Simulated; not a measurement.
# O3MnSr2, a composed functional: a self-consistent calculation at fixed positions

Program: an electronic-structure code (development build), plane waves with its own PAW datasets. The cell is a known structure type with other elements put in, at an estimated volume. It was generated, and needn't be a real material.

## Input

Lengths are in Å, energies in eV and positions fractional. Keys for the starting density, mixing and convergence are left out.

```yaml
crystal:
  lattice:
    - [0.0, 3.49543544, 0.0]
    - [3.93594598, 0.0, 0.0]
    - [1.96797249, 1.74771821, -6.34442901]
  atoms:
    - { symbol: O, position: [0.0, 0.5, 0.0] }
    - { symbol: Mn, position: [0.0, 0.0, 0.0] }
    - { symbol: O, position: [0.161, 0.161, 0.678] }
    - { symbol: O, position: [0.839, 0.839, 0.322] }
    - { symbol: Sr, position: [0.353, 0.353, 0.294] }
    - { symbol: Sr, position: [0.647, 0.647, 0.706] }
kpoints:
  mp_grid: { grid: [5, 5, 3], shift: [0.0, 0.0, 0.5] }
magnetization:
  spin_polarized: false
scf:
  occupations: { method: cold, width: 0.0696 }
  lower_state_search: "off"
hamiltonian:
  pseudopotentials: { kind: paw }
  xc:
    exchange: { pbe: { weight: 1.0, kappa: 0.713, mu: 0.2703 } }
    correlation: lda
basis:
  ecutwfc: 420
```

## Result

- Free energy: -12910.5867 eV per cell, -2151.7645 eV per atom (its zero depends on the PAW datasets)
- Energy extrapolated to zero smearing: -12910.5867 eV per cell
- Valence electrons: 53
- k-points at the start of the run: 38
- Spin: not polarised

Electrons near each atom are the smooth valence density's integral over a sphere (radii in Å: O 0.95, Mn 1.40, Sr 1.40). The spheres may overlap, only waves up to 11 Å⁻¹ are summed, and the values aren't ionic charges.

| Atom | Electrons |
|---|---|
| O 1 | 5.74 |
| Mn 2 | 14.82 |
| O 3 | 5.69 |
| O 4 | 5.69 |
| Sr 5 | 8.17 |
| Sr 6 | 8.17 |

Long-wave Fourier components of the smooth valence density, as its integral over the cell times exp(-iG·r), in electrons:

| h k l | d, Å | Re | Im |
|---|---|---|---|
| 0 0 1 | 6.344 | 9.87 | 0.00 |
| 0 1 0 | 3.759 | 4.94 | 0.00 |
| 0 1 1 | 3.759 | 4.94 | 0.00 |
| 1 0 0 | 3.370 | 14.6 | 0.00 |
| 1 0 1 | 3.370 | 14.6 | 0.00 |
| 0 0 2 | 3.172 | 1.02 | 0.00 |
| 0 1 2 | 2.881 | 5.17 | 0.00 |
| 0 1 -1 | 2.881 | 5.16 | 0.00 |
| 1 0 2 | 2.694 | 13.0 | 0.00 |
| 1 0 -1 | 2.694 | 13.0 | 0.00 |
| 1 1 1 | 2.614 | 21.5 | 0.00 |
| 1 -1 0 | 2.614 | 21.5 | 0.00 |
| 1 1 0 | 2.417 | -0.23 | 0.00 |
| 1 1 2 | 2.417 | -0.23 | 0.00 |

This state isn't known to be the ground state.
